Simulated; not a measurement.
# Ge2S2Os3, r2SCAN: a self-consistent calculation at fixed positions

Program: an electronic-structure code (development build), plane waves with its own PAW datasets. The cell is a known structure type with other elements put in, then strained and with its atoms displaced. It was generated, and needn't be a real material.

## Input

Lengths are in Å, energies in eV and positions fractional. Keys for the starting density, mixing and convergence are left out.

```yaml
crystal:
  lattice:
    - [5.364586, 0.099106, -0.178457]
    - [2.71338, 4.772787, -0.093727]
    - [2.508425, 1.595488, 4.381674]
  atoms:
    - { symbol: Ge, position: [0.487717, 0.48175, 0.514808] }
    - { symbol: S, position: [0.282929, 0.150464, 0.228635] }
    - { symbol: S, position: [0.761635, 0.766059, 0.778332] }
    - { symbol: Ge, position: [0.015006, 0.998351, 0.979792] }
    - { symbol: Os, position: [0.991354, 0.510773, 0.497211] }
    - { symbol: Os, position: [0.450403, 0.98611, 0.55899] }
    - { symbol: Os, position: [0.490113, 0.474679, 0.014282] }
kpoints:
  mp_grid: { grid: [4, 4, 4], shift: [0.0, 0.5, 0.0] }
magnetization:
  spin_polarized: false
scf:
  occupations: { method: cold, width: 0.0742 }
  lower_state_search: "off"
hamiltonian:
  pseudopotentials: { kind: paw }
  xc: r2scan
basis:
  ecutwfc: 500
```

## Result

- Free energy: -44605.4648 eV per cell, -6372.2093 eV per atom (its zero depends on the PAW datasets)
- Energy extrapolated to zero smearing: -44605.4644 eV per cell
- Valence electrons: 88
- k-points at the start of the run: 32
- Spin: not polarised

Electrons near each atom are the smooth valence density's integral over a sphere (radii in Å: Ge 1.40, S 1.32, Os 1.40). The spheres may overlap, only waves up to 11 Å⁻¹ are summed, and the values aren't ionic charges.

| Atom | Electrons |
|---|---|
| Ge 1 | 12.99 |
| S 2 | 6.41 |
| S 3 | 6.55 |
| Ge 4 | 13.04 |
| Os 5 | 15.34 |
| Os 6 | 16.11 |
| Os 7 | 15.40 |

Long-wave Fourier components of the smooth valence density, as its integral over the cell times exp(-iG·r), in electrons:

| h k l | d, Å | Re | Im |
|---|---|---|---|
| 0 0 1 | 4.464 | -10.2 | 5.66 |
| 0 1 0 | 4.461 | -9.26 | -0.48 |
| 1 0 0 | 4.441 | -12.1 | -5.75 |
| 1 1 1 | 4.348 | 32.6 | 0.96 |
| 1 1 0 | 3.980 | 3.96 | -1.45 |
| 0 1 1 | 3.848 | 4.88 | 2.03 |
| 1 0 1 | 3.692 | 3.84 | 0.15 |
| 1 0 -1 | 2.791 | 12.1 | 2.79 |
| 1 2 1 | 2.743 | 13.0 | 2.65 |
| 0 1 -1 | 2.739 | 14.7 | -4.45 |
| 1 -1 0 | 2.685 | 13.5 | -6.48 |
| 2 1 1 | 2.676 | 14.2 | -2.90 |
| 1 1 2 | 2.644 | 13.5 | 4.73 |
| 1 1 -1 | 2.399 | 19.1 | 2.81 |

This state isn't known to be the ground state.
